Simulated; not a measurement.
# Sb2Au6S6, r2SCAN: a self-consistent calculation at fixed positions

Program: an electronic-structure code (development build), plane waves with its own PAW datasets. The cell is a known structure type with other elements put in, then strained and with its atoms displaced. It was generated, and needn't be a real material.

## Input

Lengths are in Å, energies in eV and positions fractional. Keys for the starting density, mixing and convergence are left out.

```yaml
crystal:
  lattice:
    - [6.9275, -0.031376, -0.101988]
    - [-1.702845, 6.727263, -0.021365]
    - [-1.756534, -2.174503, 6.388134]
  atoms:
    - { symbol: Sb, position: [0.108182, 0.077137, 0.069399] }
    - { symbol: Sb, position: [0.570531, 0.606051, 0.569514] }
    - { symbol: Au, position: [0.669639, 0.495596, 0.986711] }
    - { symbol: Au, position: [0.989181, 0.650769, 0.469721] }
    - { symbol: Au, position: [0.470058, 0.991119, 0.612736] }
    - { symbol: Au, position: [0.022104, 0.151179, 0.501712] }
    - { symbol: Au, position: [0.146977, 0.497119, 0.006787] }
    - { symbol: Au, position: [0.502079, 0.015484, 0.1598] }
    - { symbol: S, position: [0.786291, 0.22956, 0.994337] }
    - { symbol: S, position: [0.98201, 0.769317, 0.206934] }
    - { symbol: S, position: [0.210414, 0.989381, 0.770516] }
    - { symbol: S, position: [0.709908, 0.297188, 0.475158] }
    - { symbol: S, position: [0.323073, 0.501774, 0.667513] }
    - { symbol: S, position: [0.478154, 0.729121, 0.295021] }
kpoints:
  mp_grid: { grid: [3, 3, 3], shift: [0.5, 0.5, 0.0] }
magnetization:
  spin_polarized: false
scf:
  occupations: { method: fermi_dirac }
  lower_state_search: "off"
hamiltonian:
  pseudopotentials: { kind: paw }
  xc: r2scan
basis:
  ecutwfc: 500
```

## Result

- Free energy: -97407.0778 eV per cell, -6957.6484 eV per atom (its zero depends on the PAW datasets)
- Energy extrapolated to zero smearing: -97407.0352 eV per cell
- Valence electrons: 180
- k-points at the start of the run: 14
- Spin: not polarised

Electrons near each atom are the smooth valence density's integral over a sphere (radii in Å: Sb 1.40, Au 1.40, S 1.32). The spheres may overlap, only waves up to 11 Å⁻¹ are summed, and the values aren't ionic charges.

| Atom | Electrons |
|---|---|
| Sb 1 | 13.06 |
| Sb 2 | 13.58 |
| Au 3 | 18.01 |
| Au 4 | 17.98 |
| Au 5 | 17.86 |
| Au 6 | 17.75 |
| Au 7 | 17.75 |
| Au 8 | 17.91 |
| S 9 | 5.46 |
| S 10 | 5.65 |
| S 11 | 5.52 |
| S 12 | 5.38 |
| S 13 | 5.68 |
| S 14 | 5.59 |

Long-wave Fourier components of the smooth valence density, as its integral over the cell times exp(-iG·r), in electrons:

| h k l | d, Å | Re | Im |
|---|---|---|---|
| 0 0 1 | 6.346 | -5.38 | -6.47 |
| 0 1 0 | 6.341 | 0.26 | 0.99 |
| 1 0 0 | 6.295 | -0.54 | -5.06 |
| 1 0 -1 | 5.525 | -5.57 | 4.82 |
| 0 1 -1 | 5.484 | -15.4 | -4.73 |
| 1 -1 0 | 5.481 | -12.0 | -7.51 |
| 1 -1 -1 | 4.179 | 0.12 | -10.9 |
| 1 1 -1 | 4.153 | -5.88 | -3.48 |
| 1 -1 1 | 4.118 | -4.18 | 3.22 |
| 0 1 1 | 3.888 | -9.30 | -20.7 |
| 1 1 0 | 3.866 | -11.7 | -24.2 |
| 1 0 1 | 3.853 | 0.04 | -12.9 |
| 1 0 -2 | 3.335 | 37.7 | -17.5 |
| 1 -2 0 | 3.313 | -27.4 | 5.39 |

This state isn't known to be the ground state.
